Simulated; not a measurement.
# ZnBr6Sb, PBE: a self-consistent calculation at fixed positions

Program: an electronic-structure code (development build), plane waves with its own PAW datasets. The cell is a known structure type with other elements put in, at an estimated volume. It was generated, and needn't be a real material.

## Input

Lengths are in Å, energies in eV and positions fractional. Keys for the starting density, mixing and convergence are left out.

```yaml
crystal:
  lattice:
    - [6.787674, 0.0, 0.0]
    - [-3.393837, 5.8783, 0.0]
    - [-3.393837, 1.959433, 5.986492]
  atoms:
    - { symbol: Zn, position: [0.5, 0.5, 0.5] }
    - { symbol: Br, position: [0.421, 0.981, 0.249] }
    - { symbol: Br, position: [0.019, 0.191, 0.249] }
    - { symbol: Br, position: [0.809, 0.579, 0.249] }
    - { symbol: Br, position: [0.579, 0.019, 0.751] }
    - { symbol: Br, position: [0.981, 0.809, 0.751] }
    - { symbol: Br, position: [0.191, 0.421, 0.751] }
    - { symbol: Sb, position: [0.0, 0.0, 0.0] }
kpoints:
  mp_grid: { grid: [3, 3, 3], shift: [0.0, 0.0, 0.5] }
magnetization:
  spin_polarized: false
scf:
  occupations: { method: gaussian, width: 0.1625 }
  lower_state_search: "off"
hamiltonian:
  pseudopotentials: { kind: paw }
  xc: pbe
basis:
  ecutwfc: 420
```

## Result

- Free energy: -26504.6638 eV per cell, -3313.0830 eV per atom (its zero depends on the PAW datasets)
- Energy extrapolated to zero smearing: -26504.6224 eV per cell
- Valence electrons: 69
- k-points at the start of the run: 6
- Spin: not polarised

Electrons near each atom are the smooth valence density's integral over a sphere (radii in Å: Zn 1.40, Br 1.40, Sb 1.40). The spheres may overlap, only waves up to 11 Å⁻¹ are summed, and the values aren't ionic charges.

| Atom | Electrons |
|---|---|
| Zn 1 | 10.58 |
| Br 2 | 6.06 |
| Br 3 | 6.06 |
| Br 4 | 6.06 |
| Br 5 | 6.06 |
| Br 6 | 6.06 |
| Br 7 | 6.06 |
| Sb 8 | 13.10 |

Long-wave Fourier components of the smooth valence density, as its integral over the cell times exp(-iG·r), in electrons:

| h k l | d, Å | Re | Im |
|---|---|---|---|
| 0 0 1 | 5.987 | 2.29 | 0.00 |
| 0 1 0 | 5.587 | 7.03 | 0.00 |
| 1 0 0 | 5.587 | 7.03 | 0.00 |
| 1 -1 -1 | 5.587 | 7.03 | 0.00 |
| 1 0 -1 | 4.918 | 18.4 | 0.00 |
| 1 -1 0 | 4.918 | 18.4 | 0.00 |
| 0 1 1 | 4.918 | 18.4 | 0.00 |
| 0 1 -1 | 3.568 | 21.3 | 0.00 |
| 1 -1 -2 | 3.568 | 21.3 | 0.00 |
| 1 0 1 | 3.568 | 21.3 | 0.00 |
| 1 1 0 | 3.394 | 9.13 | 0.00 |
| 1 -2 -1 | 3.394 | 9.13 | 0.00 |
| 2 -1 -1 | 3.394 | 9.13 | 0.00 |
| 0 1 2 | 3.065 | -2.53 | 0.00 |

This state isn't known to be the ground state.
